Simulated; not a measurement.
# Ir4B4Pt2RbCaH3, r2SCAN: a self-consistent calculation at fixed positions

Program: an electronic-structure code (development build), plane waves with its own PAW datasets. The cell is a stack of two films. It was generated, and needn't be a real material.

## Input

Lengths are in Å, energies in eV and positions fractional. Keys for the starting density, mixing and convergence are left out.

```yaml
crystal:
  lattice:
    - [5.122912, -0.043006, -0.014743]
    - [-0.726394, 4.861686, -0.026523]
    - [-0.026963, -0.055874, 9.53224]
  atoms:
    - { symbol: Ir, position: [0.276662, 0.830042, 0.079117] }
    - { symbol: Ir, position: [0.71388, 0.941628, 0.192745] }
    - { symbol: Ir, position: [0.261846, 0.347334, 0.086316] }
    - { symbol: Ir, position: [0.528357, 0.690563, 0.463197] }
    - { symbol: B, position: [0.442178, 0.691499, 0.237611] }
    - { symbol: B, position: [0.544105, 0.135149, 0.056141] }
    - { symbol: B, position: [0.775029, 0.072286, 0.447158] }
    - { symbol: B, position: [0.036859, 0.970755, 0.102255] }
    - { symbol: Pt, position: [0.312304, 0.198301, 0.405926] }
    - { symbol: Pt, position: [0.941515, 0.520846, 0.283012] }
    - { symbol: Rb, position: [0.196001, 0.515852, 0.849559] }
    - { symbol: Ca, position: [0.65978, 0.000132, 0.645266] }
    - { symbol: H, position: [0.684892, 0.511913, 0.662599] }
    - { symbol: H, position: [0.711551, 0.992329, 0.865273] }
    - { symbol: H, position: [0.193469, 0.022709, 0.637024] }
kpoints:
  mp_grid: { grid: [4, 4, 2], shift: [0.5, 0.0, 0.0] }
magnetization:
  spin_polarized: false
scf:
  occupations: { method: fermi_dirac, width: 0.0162 }
  lower_state_search: "off"
hamiltonian:
  pseudopotentials: { kind: paw }
  xc: r2scan
basis:
  ecutwfc: 500
```

## Result

- Free energy: -78623.8499 eV per cell, -5241.5900 eV per atom (its zero depends on the PAW datasets)
- Energy extrapolated to zero smearing: -78623.8474 eV per cell
- Valence electrons: 138
- k-points at the start of the run: 16
- Spin: not polarised

Electrons near each atom are the smooth valence density's integral over a sphere (radii in Å: Ir 1.40, B 1.15, Pt 1.40, Rb 1.40, Ca 1.40, H 0.66). The spheres may overlap, only waves up to 11 Å⁻¹ are summed, and the values aren't ionic charges.

| Atom | Electrons |
|---|---|
| Ir 1 | 17.71 |
| Ir 2 | 16.99 |
| Ir 3 | 16.73 |
| Ir 4 | 16.14 |
| B 5 | 3.85 |
| B 6 | 3.67 |
| B 7 | 2.63 |
| B 8 | 5.31 |
| Pt 9 | 16.76 |
| Pt 10 | 16.82 |
| Rb 11 | 7.71 |
| Ca 12 | 9.04 |
| H 13 | 0.59 |
| H 14 | 0.60 |
| H 15 | 0.55 |

Long-wave Fourier components of the smooth valence density, as its integral over the cell times exp(-iG·r), in electrons:

| h k l | d, Å | Re | Im |
|---|---|---|---|
| 0 0 1 | 9.532 | 1.23 | -50.8 |
| 1 0 0 | 5.060 | -15.9 | -17.2 |
| 0 1 0 | 4.855 | 3.69 | 6.96 |
| 0 0 2 | 4.766 | 5.38 | -11.7 |
| 1 0 -1 | 4.483 | 17.3 | -15.9 |
| 1 0 1 | 4.456 | 9.33 | -21.9 |
| 0 1 -1 | 4.347 | -1.38 | -0.14 |
| 0 1 1 | 4.306 | 3.27 | 3.26 |
| 1 -1 0 | 3.813 | -0.17 | 21.2 |
| 1 -1 1 | 3.545 | -13.3 | 0.52 |
| 1 -1 -1 | 3.536 | -8.76 | 3.63 |
| 1 0 -2 | 3.482 | -23.4 | -28.1 |
| 1 0 2 | 3.457 | -17.0 | -20.4 |
| 0 1 -2 | 3.421 | -3.63 | 18.5 |

This state isn't known to be the ground state.
